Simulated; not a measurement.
# Ni2Ir2Be, HSE06: a self-consistent calculation at fixed positions

Program: an electronic-structure code (development build), plane waves with its own PAW datasets. The cell is a known structure type with other elements put in, at an estimated volume. It was generated, and needn't be a real material.

## Input

Lengths are in Å, energies in eV and positions fractional. Keys for the starting density, mixing and convergence are left out.

```yaml
crystal:
  lattice:
    - [0.0, 3.579097, 0.0]
    - [3.579097, 0.0, 0.0]
    - [1.789549, 1.789549, -4.35088]
  atoms:
    - { symbol: Ni, position: [0.75, 0.25, 0.5] }
    - { symbol: Ni, position: [0.25, 0.75, 0.5] }
    - { symbol: Ir, position: [0.375, 0.375, 0.25] }
    - { symbol: Ir, position: [0.625, 0.625, 0.75] }
    - { symbol: Be, position: [0.0, 0.0, 0.0] }
kpoints:
  mp_grid: { grid: [3, 3, 3], shift: [0, 0, 0] }
magnetization:
  spin_polarized: false
scf:
  occupations: { method: cold, width: 0.2453 }
hamiltonian:
  pseudopotentials: { kind: paw }
  xc: hse06
basis:
  ecutwfc: 420
```

## Result

The hybrid ran on the mesh above. Its free energy and density were then corrected to a 5×5×4 mesh, by adding the change that a PBE run showed between the two meshes.

- Free energy: -35632.5839 eV per cell, -7126.5168 eV per atom (its zero depends on the PAW datasets)
- Valence electrons: 72
- k-points at the start of the run: 6
- Spin: not polarised

Electrons near each atom are the smooth valence density's integral over a sphere (radii in Å: Ni 1.38, Ir 1.40, Be 1.31). The spheres may overlap, only waves up to 11 Å⁻¹ are summed, and the values aren't ionic charges.

| Atom | Electrons |
|---|---|
| Ni 1 | 20.01 |
| Ni 2 | 20.01 |
| Ir 3 | 17.44 |
| Ir 4 | 17.44 |
| Be 5 | 1.56 |

Long-wave Fourier components of the smooth valence density, as its integral over the cell times exp(-iG·r), in electrons:

| h k l | d, Å | Re | Im |
|---|---|---|---|
| 0 0 1 | 4.351 | -30.2 | 0.00 |
| 0 1 0 | 3.310 | -14.7 | 0.00 |
| 0 1 1 | 3.310 | -14.7 | 0.00 |
| 1 0 0 | 3.310 | -14.7 | 0.00 |
| 1 0 1 | 3.310 | -14.7 | 0.00 |
| 1 1 1 | 2.531 | -8.32 | 0.00 |
| 1 -1 0 | 2.531 | -8.33 | 0.00 |
| 0 1 -1 | 2.253 | 9.96 | 0.00 |
| 1 0 -1 | 2.253 | 9.96 | 0.00 |
| 0 1 2 | 2.253 | 9.96 | 0.00 |
| 1 0 2 | 2.253 | 9.96 | 0.00 |
| 1 1 0 | 2.188 | 22.6 | 0.00 |
| 1 1 2 | 2.188 | 22.6 | 0.00 |
| 1 -1 1 | 2.188 | 22.6 | 0.00 |

This state isn't known to be the ground state.
